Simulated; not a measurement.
# Pb4Pd4, PBE: a self-consistent calculation at fixed positions

Program: an electronic-structure code (development build), plane waves with its own PAW datasets. The cell is a known structure type with other elements put in, then strained and with its atoms displaced. It was generated, and needn't be a real material.

## Input

Lengths are in Å, energies in eV and positions fractional. Keys for the starting density, mixing and convergence are left out.

```yaml
crystal:
  lattice:
    - [6.5023, 0.108777, 0.035042]
    - [0.065488, 3.991929, 0.039355]
    - [0.037933, 0.070762, 7.153475]
  atoms:
    - { symbol: Pb, position: [0.13892, 0.349883, 0.558833] }
    - { symbol: Pb, position: [0.360659, 0.730207, 0.051387] }
    - { symbol: Pb, position: [0.724449, 0.201199, 0.928406] }
    - { symbol: Pb, position: [0.807162, 0.692274, 0.462307] }
    - { symbol: Pd, position: [0.977465, 0.249639, 0.162346] }
    - { symbol: Pd, position: [0.520563, 0.746631, 0.645585] }
    - { symbol: Pd, position: [0.49175, 0.267419, 0.296176] }
    - { symbol: Pd, position: [0.011969, 0.782877, 0.783595] }
kpoints:
  mp_grid: { grid: [3, 5, 3], shift: [0.5, 0.5, 0.5] }
magnetization:
  spin_polarized: false
scf:
  occupations: { method: fermi_dirac }
  lower_state_search: "off"
hamiltonian:
  pseudopotentials: { kind: paw }
  xc: pbe
basis:
  ecutwfc: 420
```

## Result

- Free energy: -75514.9269 eV per cell, -9439.3659 eV per atom (its zero depends on the PAW datasets)
- Energy extrapolated to zero smearing: -75514.8819 eV per cell
- Valence electrons: 128
- k-points at the start of the run: 23
- Spin: not polarised

Electrons near each atom are the smooth valence density's integral over a sphere (radii in Å: Pb 1.40, Pd 1.40). The spheres may overlap, only waves up to 11 Å⁻¹ are summed, and the values aren't ionic charges.

| Atom | Electrons |
|---|---|
| Pb 1 | 12.19 |
| Pb 2 | 12.01 |
| Pb 3 | 12.18 |
| Pb 4 | 12.37 |
| Pd 5 | 17.25 |
| Pd 6 | 17.36 |
| Pd 7 | 17.17 |
| Pd 8 | 17.39 |

Long-wave Fourier components of the smooth valence density, as the integral over the cell of the density times exp(-iG·r), in electrons:

| h k l | d, Å | Re | Im |
|---|---|---|---|
| 0 0 1 | 7.152 | -3.39 | 2.30 |
| 1 0 0 | 6.499 | 2.24 | 6.97 |
| 1 0 1 | 4.835 | 5.20 | 7.11 |
| 1 0 -1 | 4.786 | 7.69 | -7.98 |
| 0 1 0 | 3.990 | -6.21 | 1.33 |
| 0 0 2 | 3.576 | -5.67 | -12.2 |
| 0 1 1 | 3.514 | -25.3 | -4.97 |
| 0 1 -1 | 3.456 | 45.3 | -13.0 |
| 1 1 0 | 3.451 | 2.53 | -1.70 |
| 1 -1 0 | 3.351 | -1.75 | 9.80 |
| 2 0 0 | 3.250 | 31.8 | 2.47 |
| 1 0 2 | 3.147 | -15.1 | 1.35 |
| 1 1 1 | 3.136 | 26.4 | -0.21 |
| 1 0 -2 | 3.120 | 11.2 | 3.09 |

This state isn't known to be the ground state.
